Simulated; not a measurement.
# Sc2O4Cu2, r2SCAN: a self-consistent calculation at fixed positions

Program: an electronic-structure code (development build), plane waves with its own PAW datasets. The cell matches entry 1539824 of the Crystallography Open Database, at 1.033 times its volume per atom.

## Input

Lengths are in Å, energies in eV and positions fractional. Keys for the starting density, mixing and convergence are left out.

```yaml
crystal:
  lattice:
    - [0.0, 1.87661218, 11.51632918]
    - [3.25040478, 0.0, 0.0]
    - [0.0, -1.87662228, 5.75816459]
  atoms:
    - { symbol: Sc, position: [0.0, 0.5, 0.5] }
    - { symbol: Sc, position: [0.5, 0.0, 0.5] }
    - { symbol: O, position: [0.1052, 0.0, 0.1052] }
    - { symbol: O, position: [0.6052, 0.5, 0.1052] }
    - { symbol: O, position: [0.3948, 0.5, 0.8948] }
    - { symbol: O, position: [0.8948, 0.0, 0.8948] }
    - { symbol: Cu, position: [0.0, 0.0, 0.0] }
    - { symbol: Cu, position: [0.5, 0.5, 0.0] }
kpoints:
  mp_grid: { grid: [4, 6, 6], shift: [0.0, 0.5, 0.0] }
magnetization:
  spin_polarized: false
scf:
  occupations: { method: fermi_dirac, width: 0.0328 }
hamiltonian:
  pseudopotentials: { kind: paw }
  xc: r2scan
basis:
  ecutwfc: 500
```

## Result

- Free energy: -19828.2472 eV per cell, -2478.5309 eV per atom (its zero depends on the PAW datasets)
- Energy extrapolated to zero smearing: -19828.2472 eV per cell
- Valence electrons: 84
- k-points at the start of the run: 42
- Spin: not polarised

Electrons near each atom are the smooth valence density's integral over a sphere (radii in Å: Sc 1.40, O 0.95, Cu 1.40). The spheres may overlap, only waves up to 11 Å⁻¹ are summed, and the values aren't ionic charges.

| Atom | Electrons |
|---|---|
| Sc 1 | 9.75 |
| Sc 2 | 9.75 |
| O 3 | 5.79 |
| O 4 | 5.79 |
| O 5 | 5.79 |
| O 6 | 5.79 |
| Cu 7 | 19.06 |
| Cu 8 | 19.06 |

Long-wave Fourier components of the smooth valence density, as its integral over the cell times exp(-iG·r), in electrons:

| h k l | d, Å | Re | Im |
|---|---|---|---|
| 2 0 1 | 5.758 | 7.86 | 0.00 |
| 4 0 2 | 2.879 | 28.9 | 0.00 |
| 1 1 0 | 2.778 | 29.9 | 0.00 |
| 1 -1 0 | 2.778 | 29.9 | 0.00 |
| 0 0 1 | 2.778 | 29.9 | 0.00 |
| 1 1 1 | 2.676 | 42.9 | 0.00 |
| 1 -1 1 | 2.676 | 42.9 | 0.00 |
| 2 0 0 | 2.676 | 42.9 | 0.00 |
| 3 1 1 | 2.358 | 22.5 | 0.00 |
| 3 -1 1 | 2.358 | 22.5 | 0.00 |
| 2 0 2 | 2.358 | 22.5 | 0.00 |
| 3 1 2 | 2.182 | 1.74 | 0.00 |
| 3 -1 2 | 2.182 | 1.74 | 0.00 |
| 4 0 1 | 2.182 | 1.74 | 0.00 |

This state isn't known to be the ground state.
